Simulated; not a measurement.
# Na5SCoO2, a composed functional +U: a self-consistent calculation at fixed positions

Program: an electronic-structure code (development build), plane waves with its own PAW datasets. The cell is strained, with displaced atoms. It was generated, and needn't be a real material.

## Input

Lengths are in Å, energies in eV and positions fractional. Keys for the starting density, mixing and convergence are left out.

```yaml
crystal:
  lattice:
    - [4.556493, 0.059993, 0.009562]
    - [0.059993, 4.596471, 0.052093]
    - [0.016753, 0.09127, 8.203035]
  atoms:
    - { symbol: Na, position: [0.992247, 0.008895, 0.498218] }
    - { symbol: S, position: [0.50379, 0.490869, 0.503272] }
    - { symbol: Na, position: [0.98582, 0.495136, 0.250374] }
    - { symbol: Na, position: [0.500201, 0.994317, 0.267495] }
    - { symbol: Na, position: [0.002541, 0.482875, 0.735725] }
    - { symbol: Na, position: [0.504041, 0.999024, 0.742664] }
    - { symbol: Co, position: [0.00168, 0.023016, 0.00614] }
    - { symbol: O, position: [0.995843, 0.999357, 0.225169] }
    - { symbol: O, position: [0.98934, 0.989994, 0.783507] }
kpoints:
  mp_grid: { grid: [4, 4, 3], shift: [0.5, 0.5, 0.0] }
magnetization:
  spin_polarized: false
scf:
  occupations: { method: fermi_dirac }
  lower_state_search: "off"
hamiltonian:
  pseudopotentials: { kind: paw }
  xc:
    exchange: { pbe: { weight: 1.0, kappa: 0.482, mu: 0.2127 } }
    correlation: { pbe: { weight: 1.0, beta: 0.049 } }
  hubbard:
    projectors: all-electron-ortho-atomic
    sites: [{ species: Co, l: d, u_eff: 4.87 }]
basis:
  ecutwfc: 420
```

## Result

- Free energy: -14576.0539 eV per cell, -1619.5615 eV per atom (its zero depends on the PAW datasets)
- Energy extrapolated to zero smearing: -14576.0536 eV per cell
- Valence electrons: 80
- k-points at the start of the run: 24
- Spin: not polarised

Electrons near each atom are the smooth valence density's integral over a sphere (radii in Å: Na 1.40, S 1.32, Co 1.39, O 0.95). The spheres may overlap, only waves up to 11 Å⁻¹ are summed, and the values aren't ionic charges.

| Atom | Electrons |
|---|---|
| Na 1 | 8.39 |
| S 2 | 5.23 |
| Na 3 | 8.39 |
| Na 4 | 8.40 |
| Na 5 | 8.37 |
| Na 6 | 8.40 |
| Co 7 | 17.04 |
| O 8 | 5.66 |
| O 9 | 5.63 |

Eigenvalues of the Hubbard occupation matrices (for one spin):

- Co 7 3d: 0.15 0.75 0.98 0.98 0.99

Long-wave Fourier components of the smooth valence density, as its integral over the cell times exp(-iG·r), in electrons:

| h k l | d, Å | Re | Im |
|---|---|---|---|
| 0 0 1 | 8.201 | 2.26 | -0.64 |
| 0 1 0 | 4.594 | 28.8 | -3.20 |
| 1 0 0 | 4.555 | 28.8 | 1.58 |
| 0 0 2 | 4.101 | -13.5 | -0.91 |
| 0 1 1 | 4.047 | 12.6 | -1.96 |
| 1 0 1 | 3.989 | 13.5 | -1.33 |
| 1 0 -1 | 3.976 | 12.7 | 0.28 |
| 0 1 -1 | 3.971 | 11.6 | -0.64 |
| 1 1 0 | 3.278 | 4.74 | -2.74 |
| 1 -1 0 | 3.193 | 4.86 | 3.24 |
| 0 1 2 | 3.094 | 7.40 | -0.27 |
| 1 1 1 | 3.064 | 5.09 | -2.36 |
| 1 0 2 | 3.053 | 7.78 | -3.08 |
| 1 0 -2 | 3.042 | 8.00 | 1.44 |

This state isn't known to be the ground state.
